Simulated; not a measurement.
# Sr2Ir4, a composed functional: a self-consistent calculation at fixed positions

Program: an electronic-structure code (development build), plane waves with its own PAW datasets. The cell is strained, with displaced atoms. It was generated, and needn't be a real material.

## Input

Lengths are in Å, energies in eV and positions fractional. Keys for the starting density, mixing and convergence are left out.

```yaml
crystal:
  lattice:
    - [0.001712, 3.935851, 3.931356]
    - [3.931506, 0.001734, 3.931335]
    - [3.93214, 3.936463, 0.0011]
  atoms:
    - { symbol: Sr, position: [0.004835, 0.000318, 0.999779] }
    - { symbol: Sr, position: [0.24101, 0.2406, 0.27059] }
    - { symbol: Ir, position: [0.611548, 0.5574, 0.706162], spin: 1.0 }
    - { symbol: Ir, position: [0.134383, 0.606297, 0.5938], spin: 1.0 }
    - { symbol: Ir, position: [0.623373, 0.646483, 0.145455], spin: 1.0 }
    - { symbol: Ir, position: [0.53649, 0.168022, 0.645167], spin: 1.0 }
kpoints:
  mp_grid: { grid: [4, 4, 4], shift: [0, 0, 0] }
magnetization:
  spin_polarized: true
scf:
  occupations: { method: fermi_dirac }
hamiltonian:
  pseudopotentials: { kind: paw }
  xc:
    exchange: pbe
    correlation: pbe
    exx: [{ coeff: 0.345, omega: 0.852 }, { coeff: 0.097 }]
basis:
  ecutwfc: 420
```

## Result

- Free energy: -54840.9776 eV per cell, -9140.1629 eV per atom (its zero depends on the PAW datasets)
- Energy extrapolated to zero smearing: -54840.9293 eV per cell
- Valence electrons: 88
- k-points at the start of the run: 36
- Spin: collinear, with every site's spin moment under 0.01 μB

Electrons near each atom are the smooth valence density's integral over a sphere (radii in Å: Sr 1.40, Ir 1.40). The spheres may overlap, only waves up to 11 Å⁻¹ are summed, and the values aren't ionic charges.

| Atom | Electrons |
|---|---|
| Sr 1 | 8.20 |
| Sr 2 | 8.21 |
| Ir 3 | 15.93 |
| Ir 4 | 16.08 |
| Ir 5 | 15.90 |
| Ir 6 | 16.11 |

Long-wave Fourier components of the smooth valence density, as its integral over the cell times exp(-iG·r), in electrons:

| h k l | d, Å | Re | Im |
|---|---|---|---|
| 1 1 1 | 4.542 | -9.71 | -13.0 |
| 0 0 1 | 4.541 | -8.76 | 13.5 |
| 1 0 0 | 4.540 | -16.7 | 4.00 |
| 0 1 0 | 4.540 | -17.3 | 5.18 |
| 1 0 1 | 3.935 | -0.20 | 2.30 |
| 0 1 1 | 3.931 | 10.8 | -0.31 |
| 1 1 0 | 3.931 | 0.32 | 0.19 |
| 1 1 2 | 2.782 | 9.06 | 11.5 |
| 2 1 1 | 2.781 | 5.87 | 1.24 |
| 0 1 -1 | 2.781 | 4.51 | 8.85 |
| 1 -1 0 | 2.780 | 10.7 | -7.02 |
| 1 2 1 | 2.780 | 7.71 | -2.78 |
| 1 0 -1 | 2.779 | 4.89 | 12.6 |
| 2 1 2 | 2.373 | 8.29 | -18.9 |

This state isn't known to be the ground state.
